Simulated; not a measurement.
# ErF2Cl, r2SCAN: a self-consistent calculation at fixed positions

Program: an electronic-structure code (development build), plane waves with its own PAW datasets. The system is an isolated atom, molecule or cluster in a periodic box.

## Input

Lengths are in Å, energies in eV and positions fractional. Keys for the starting density, mixing and convergence are left out.

```yaml
crystal:
  lattice:
    - [16.06872, 0.0, 0.0]
    - [0.0, 16.06872, 0.0]
    - [0.0, 0.0, 16.06872]
  atoms:
    - { symbol: Er, position: [0.5, 0.5, 0.5], spin: 3 }
    - { symbol: F, position: [0.644797188, 0.5, 0.5] }
    - { symbol: F, position: [0.427601406, 0.625398044, 0.5] }
    - { symbol: Cl, position: [0.4175219, 0.35714374, 0.5] }
kpoints:
  mp_grid: { grid: [1, 1, 1], shift: [0.0, 0.0, 0.0] }
magnetization:
  spin_polarized: true
scf:
  occupations: { method: fermi_dirac }
hamiltonian:
  pseudopotentials: { kind: paw }
  xc: r2scan
basis:
  ecutwfc: 500
```

## Result

- Free energy: -14806.2655 eV per cell, -3701.5664 eV per atom (its zero depends on the PAW datasets)
- Energy extrapolated to zero smearing: -14806.2606 eV per cell
- Valence electrons: 43
- k-points at the start of the run: 1 (the crystal's symmetry wasn't imposed)
- Spin: collinear
- Total spin moment of the cell: about 3.0 μB

Electrons near each atom are the smooth valence density's integral over a sphere (radii in Å: Er 1.40, F 0.96, Cl 1.28). The spheres may overlap, only waves up to 11 Å⁻¹ are summed, and the values aren't ionic charges. The spin moments are the program's own, from other spheres that don't overlap.

| Atom | Electrons | Spin moment, μB |
|---|---|---|
| Er 1 | 19.50 | 2.91 |
| F 2 | 6.64 | 0.02 |
| F 3 | 6.64 | 0.02 |
| Cl 4 | 6.16 | 0.02 |

Long-wave Fourier components of the smooth valence density, as its integral over the cell times exp(-iG·r), in electrons:

| h k l | d, Å | Re | Im |
|---|---|---|---|
| 0 0 1 | 16.069 | -42.4 | 0.00 |
| 0 1 0 | 16.069 | -37.4 | -0.39 |
| 1 0 0 | 16.069 | -37.8 | -0.97 |
| 0 1 1 | 11.362 | 36.9 | 0.29 |
| 0 1 -1 | 11.362 | 36.9 | 0.29 |
| 1 0 1 | 11.362 | 37.2 | 0.90 |
| 1 0 -1 | 11.362 | 37.2 | 0.90 |
| 1 1 0 | 11.362 | 32.5 | -1.21 |
| 1 -1 0 | 11.362 | 33.3 | -1.44 |
| 1 1 1 | 9.277 | -32.1 | 1.31 |
| 1 1 -1 | 9.277 | -32.1 | 1.31 |
| 1 -1 1 | 9.277 | -32.8 | 1.38 |
| 1 -1 -1 | 9.277 | -32.8 | 1.38 |
| 0 0 2 | 8.034 | 40.5 | 0.00 |

This state isn't known to be the ground state.
